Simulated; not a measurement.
# Sr2Cu4V8, PBE: a self-consistent calculation at fixed positions

Program: an electronic-structure code (development build), plane waves with its own PAW datasets. The cell is disordered. It was generated, and needn't be a real material.

## Input

Lengths are in Å, energies in eV and positions fractional. Keys for the starting density, mixing and convergence are left out.

```yaml
crystal:
  lattice:
    - [5.743588, -0.602246, 0.751683]
    - [-0.129752, 5.524313, 0.044661]
    - [-0.537394, -0.522223, 6.653194]
  atoms:
    - { symbol: Sr, position: [0.145079, 0.299942, 0.532796] }
    - { symbol: Sr, position: [0.398754, 0.711725, 0.227125] }
    - { symbol: Cu, position: [0.28636, 0.375897, 0.92417] }
    - { symbol: Cu, position: [0.07682, 0.822957, 0.486255] }
    - { symbol: Cu, position: [0.737344, 0.198779, 0.710656] }
    - { symbol: Cu, position: [0.825155, 0.972496, 0.961242] }
    - { symbol: V, position: [0.617942, 0.708071, 0.597611] }
    - { symbol: V, position: [0.081673, 0.677294, 0.807635] }
    - { symbol: V, position: [0.780881, 0.00468, 0.352672] }
    - { symbol: V, position: [0.433047, 0.959497, 0.884431] }
    - { symbol: V, position: [0.679644, 0.550675, 0.92391] }
    - { symbol: V, position: [0.962659, 0.472772, 0.183879] }
    - { symbol: V, position: [0.151325, 0.078794, 0.156226] }
    - { symbol: V, position: [0.554267, 0.268886, 0.188585] }
kpoints:
  mp_grid: { grid: [3, 4, 3], shift: [0.0, 0.5, 0.5] }
magnetization:
  spin_polarized: false
scf:
  occupations: { method: fermi_dirac }
  lower_state_search: "off"
hamiltonian:
  pseudopotentials: { kind: paw }
  xc: pbe
basis:
  ecutwfc: 420
```

## Result

- Free energy: -56874.2724 eV per cell, -4062.4480 eV per atom (its zero depends on the PAW datasets)
- Energy extrapolated to zero smearing: -56873.9725 eV per cell
- Valence electrons: 200
- k-points at the start of the run: 18
- Spin: not polarised

Electrons near each atom are the smooth valence density's integral over a sphere (radii in Å: Sr 1.40, Cu 1.40, V 1.40). The spheres may overlap, only waves up to 11 Å⁻¹ are summed, and the values aren't ionic charges.

| Atom | Electrons |
|---|---|
| Sr 1 | 8.50 |
| Sr 2 | 8.70 |
| Cu 3 | 19.07 |
| Cu 4 | 18.91 |
| Cu 5 | 18.82 |
| Cu 6 | 19.04 |
| V 7 | 12.12 |
| V 8 | 12.40 |
| V 9 | 12.52 |
| V 10 | 12.50 |
| V 11 | 12.64 |
| V 12 | 12.28 |
| V 13 | 12.68 |
| V 14 | 12.55 |

Long-wave Fourier components of the smooth valence density, as its integral over the cell times exp(-iG·r), in electrons:

| h k l | d, Å | Re | Im |
|---|---|---|---|
| 0 0 1 | 6.672 | 26.5 | 11.9 |
| 1 0 0 | 5.771 | 12.1 | 13.1 |
| 0 1 0 | 5.472 | 14.9 | -1.49 |
| 1 0 1 | 4.475 | -24.3 | -10.1 |
| 0 1 -1 | 4.364 | -3.61 | -13.6 |
| 1 0 -1 | 4.262 | -4.08 | 4.62 |
| 1 -1 0 | 4.237 | 4.10 | 6.38 |
| 0 1 1 | 4.109 | -11.9 | -23.3 |
| 1 1 0 | 3.749 | 11.3 | 28.5 |
| 1 -1 1 | 3.721 | 3.89 | -1.82 |
| 1 -1 -1 | 3.449 | 16.9 | 13.0 |
| 0 0 2 | 3.336 | 7.79 | 12.5 |
| 1 1 -1 | 3.283 | -6.53 | 5.11 |
| 1 1 1 | 3.254 | -25.5 | 5.72 |

This state isn't known to be the ground state.
